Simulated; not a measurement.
# Y2W2O8, RPBE: a self-consistent calculation at fixed positions

Program: an electronic-structure code (development build), plane waves with its own PAW datasets. The cell is a known structure type with other elements put in, at an estimated volume. It was generated, and needn't be a real material.

## Input

Lengths are in Å, energies in eV and positions fractional. Keys for the starting density, mixing and convergence are left out.

```yaml
crystal:
  lattice:
    - [-3.559537, 3.559537, 3.144091]
    - [3.559537, -3.559537, 3.144091]
    - [3.559537, 3.559537, -3.144091]
  atoms:
    - { symbol: "Y", position: [0.875, 0.125, 0.75] }
    - { symbol: "Y", position: [0.125, 0.875, 0.25] }
    - { symbol: W, position: [0.625, 0.375, 0.25] }
    - { symbol: W, position: [0.375, 0.625, 0.75] }
    - { symbol: O, position: [0.6353, 0.2001, 0.4352] }
    - { symbol: O, position: [0.2001, 0.2649, 0.5648] }
    - { symbol: O, position: [0.2649, 0.2001, 0.0648] }
    - { symbol: O, position: [0.2001, 0.6353, 0.9352] }
    - { symbol: O, position: [0.3647, 0.7999, 0.5648] }
    - { symbol: O, position: [0.7999, 0.3647, 0.0648] }
    - { symbol: O, position: [0.7351, 0.7999, 0.9352] }
    - { symbol: O, position: [0.7999, 0.7351, 0.4352] }
kpoints:
  mp_grid: { grid: [4, 4, 4], shift: [0.5, 0.5, 0.5] }
magnetization:
  spin_polarized: false
scf:
  occupations: { method: fermi_dirac, width: 0.0589 }
  lower_state_search: "off"
hamiltonian:
  pseudopotentials: { kind: paw }
  xc: rpbe
basis:
  ecutwfc: 420
```

## Result

- Free energy: -33067.1860 eV per cell, -2755.5988 eV per atom (its zero depends on the PAW datasets)
- Energy extrapolated to zero smearing: -33067.1383 eV per cell
- Valence electrons: 98
- k-points at the start of the run: 11
- Spin: not polarised

Electrons near each atom are the smooth valence density's integral over a sphere (radii in Å: Y 1.40, W 1.40, O 0.95). The spheres may overlap, only waves up to 11 Å⁻¹ are summed, and the values aren't ionic charges.

| Atom | Electrons |
|---|---|
| Y 1 | 8.99 |
| Y 2 | 8.99 |
| W 3 | 15.09 |
| W 4 | 15.09 |
| O 5 | 5.92 |
| O 6 | 5.92 |
| O 7 | 5.92 |
| O 8 | 5.92 |
| O 9 | 5.92 |
| O 10 | 5.92 |
| O 11 | 5.92 |
| O 12 | 5.92 |

Long-wave Fourier components of the smooth valence density, as its integral over the cell times exp(-iG·r), in electrons:

| h k l | d, Å | Re | Im |
|---|---|---|---|
| 0 1 0 | 4.713 | -5.10 | 0.00 |
| 0 1 -1 | 4.713 | 5.10 | 0.00 |
| 1 0 0 | 4.713 | -5.10 | 0.00 |
| 1 0 -1 | 4.713 | -5.10 | 0.00 |
| 1 -1 1 | 3.559 | -35.6 | 0.00 |
| 1 -1 -1 | 3.559 | 35.6 | 0.00 |
| 1 0 -2 | 2.840 | 13.0 | 0.00 |
| 1 -2 0 | 2.840 | 13.0 | 0.00 |
| 1 -2 1 | 2.840 | 13.0 | 0.00 |
| 2 -1 0 | 2.840 | 13.0 | 0.00 |
| 2 -1 -1 | 2.840 | -13.0 | 0.00 |
| 0 1 1 | 2.840 | -13.0 | 0.00 |
| 0 1 -2 | 2.840 | 13.0 | 0.00 |
| 1 0 1 | 2.840 | 13.0 | 0.00 |

This state isn't known to be the ground state.
